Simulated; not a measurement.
# IGa, PBE: a self-consistent calculation at fixed positions

Program: an electronic-structure code (development build), plane waves with its own PAW datasets. The cell is a known structure type with other elements put in, at an estimated volume. It was generated, and needn't be a real material.

## Input

Lengths are in Å, energies in eV and positions fractional. Keys for the starting density, mixing and convergence are left out.

```yaml
crystal:
  lattice:
    - [3.780118, 0.0, 0.0]
    - [0.0, 3.780118, 0.0]
    - [0.0, 0.0, 3.780118]
  atoms:
    - { symbol: I, position: [0.5, 0.5, 0.5] }
    - { symbol: Ga, position: [0.0, 0.0, 0.0] }
kpoints:
  mp_grid: { grid: [5, 5, 5], shift: [0.0, 0.0, 0.0] }
magnetization:
  spin_polarized: false
scf:
  occupations: { method: fermi_dirac }
  lower_state_search: "off"
hamiltonian:
  pseudopotentials: { kind: paw }
  xc: pbe
basis:
  ecutwfc: 420
```

## Result

- Free energy: -11296.2117 eV per cell, -5648.1059 eV per atom (its zero depends on the PAW datasets)
- Energy extrapolated to zero smearing: -11296.2085 eV per cell
- Valence electrons: 30
- k-points at the start of the run: 10
- Spin: not polarised

Electrons near each atom are the smooth valence density's integral over a sphere (radii in Å: I 1.40, Ga 1.40). The spheres may overlap, only waves up to 11 Å⁻¹ are summed, and the values aren't ionic charges.

| Atom | Electrons |
|---|---|
| I 1 | 15.11 |
| Ga 2 | 11.59 |

Long-wave Fourier components of the smooth valence density, as the integral over the cell of the density times exp(-iG·r), in electrons:

| h k l | d, Å | Re | Im |
|---|---|---|---|
| 0 0 1 | 3.780 | -1.97 | 0.00 |
| 0 1 0 | 3.780 | -1.97 | 0.00 |
| 1 0 0 | 3.780 | -1.97 | 0.00 |
| 0 1 1 | 2.673 | 17.6 | 0.00 |
| 0 1 -1 | 2.673 | 17.6 | 0.00 |
| 1 0 1 | 2.673 | 17.6 | 0.00 |
| 1 0 -1 | 2.673 | 17.6 | 0.00 |
| 1 1 0 | 2.673 | 17.6 | 0.00 |
| 1 -1 0 | 2.673 | 17.6 | 0.00 |
| 1 1 1 | 2.183 | 0.24 | 0.00 |
| 1 1 -1 | 2.183 | 0.24 | 0.00 |
| 1 -1 1 | 2.183 | 0.24 | 0.00 |
| 1 -1 -1 | 2.183 | 0.24 | 0.00 |
| 0 0 2 | 1.890 | 12.6 | 0.00 |

This state isn't known to be the ground state.
